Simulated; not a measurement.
# W2C2, LDA: a self-consistent calculation at fixed positions

Program: an electronic-structure code (development build), plane waves with its own PAW datasets. The cell matches entry 2102253 of the Crystallography Open Database, at 1.027 times its volume per atom.

## Input

Lengths are in Å, energies in eV and positions fractional. Keys for the starting density, mixing and convergence are left out.

```yaml
crystal:
  lattice:
    - [5.85033623, 0.0, 0.0]
    - [-1.46258406, 2.53327227, 0.0]
    - [0.0, 0.0, 2.85594889]
  atoms:
    - { symbol: W, position: [0.0, 0.0, 0.0], spin: 1, spin_axis: [0.56462, 0.8072, -0.17213] }
    - { symbol: W, position: [0.5, 0.0, 0.0], spin: 1, spin_axis: [-0.46692, -0.86361, -0.19015] }
    - { symbol: C, position: [0.333335, 0.33333, 0.5] }
    - { symbol: C, position: [0.833335, 0.33333, 0.5] }
kpoints:
  mp_grid: { grid: [4, 7, 6], shift: [0.5, 0.5, 0.0] }
magnetization:
  noncollinear: true
  spin_orbit: false
scf:
  occupations: { method: fermi_dirac }
hamiltonian:
  pseudopotentials: { kind: paw }
  xc: lda
basis:
  ecutwfc: 420
```

## Result

- Free energy: -20746.5797 eV per cell, -5186.6449 eV per atom (its zero depends on the PAW datasets)
- Energy extrapolated to zero smearing: -20746.5677 eV per cell
- Valence electrons: 36
- k-points at the start of the run: 56
- Spin: spinor wavefunctions, with every site's spin moment under 0.01 μB

Electrons near each atom are the smooth valence density's integral over a sphere (radii in Å: W 1.40, C 1.06). The spheres may overlap, only waves up to 11 Å⁻¹ are summed, and the values aren't ionic charges.

| Atom | Electrons |
|---|---|
| W 1 | 12.93 |
| W 2 | 12.93 |
| C 3 | 4.03 |
| C 4 | 4.03 |

Long-wave Fourier components of the smooth valence density, as its integral over the cell times exp(-iG·r), in electrons:

| h k l | d, Å | Re | Im |
|---|---|---|---|
| 0 0 1 | 2.856 | 9.33 | 0.00 |
| 2 -1 0 | 2.533 | 9.81 | -3.25 |
| 0 1 0 | 2.533 | 9.81 | -3.25 |
| 2 0 0 | 2.533 | 9.81 | 3.25 |
| 2 -1 1 | 1.895 | 7.94 | 1.85 |
| 2 -1 -1 | 1.895 | 7.94 | 1.85 |
| 0 1 1 | 1.895 | 7.94 | 1.85 |
| 0 1 -1 | 1.895 | 7.94 | 1.85 |
| 2 0 1 | 1.895 | 7.94 | -1.85 |
| 2 0 -1 | 1.895 | 7.94 | -1.85 |
| 2 -2 0 | 1.463 | 4.20 | 0.00 |
| 4 -1 0 | 1.463 | 4.20 | 0.00 |
| 2 1 0 | 1.463 | 4.21 | 0.00 |
| 0 0 2 | 1.428 | 3.81 | 0.00 |

This state isn't known to be the ground state.
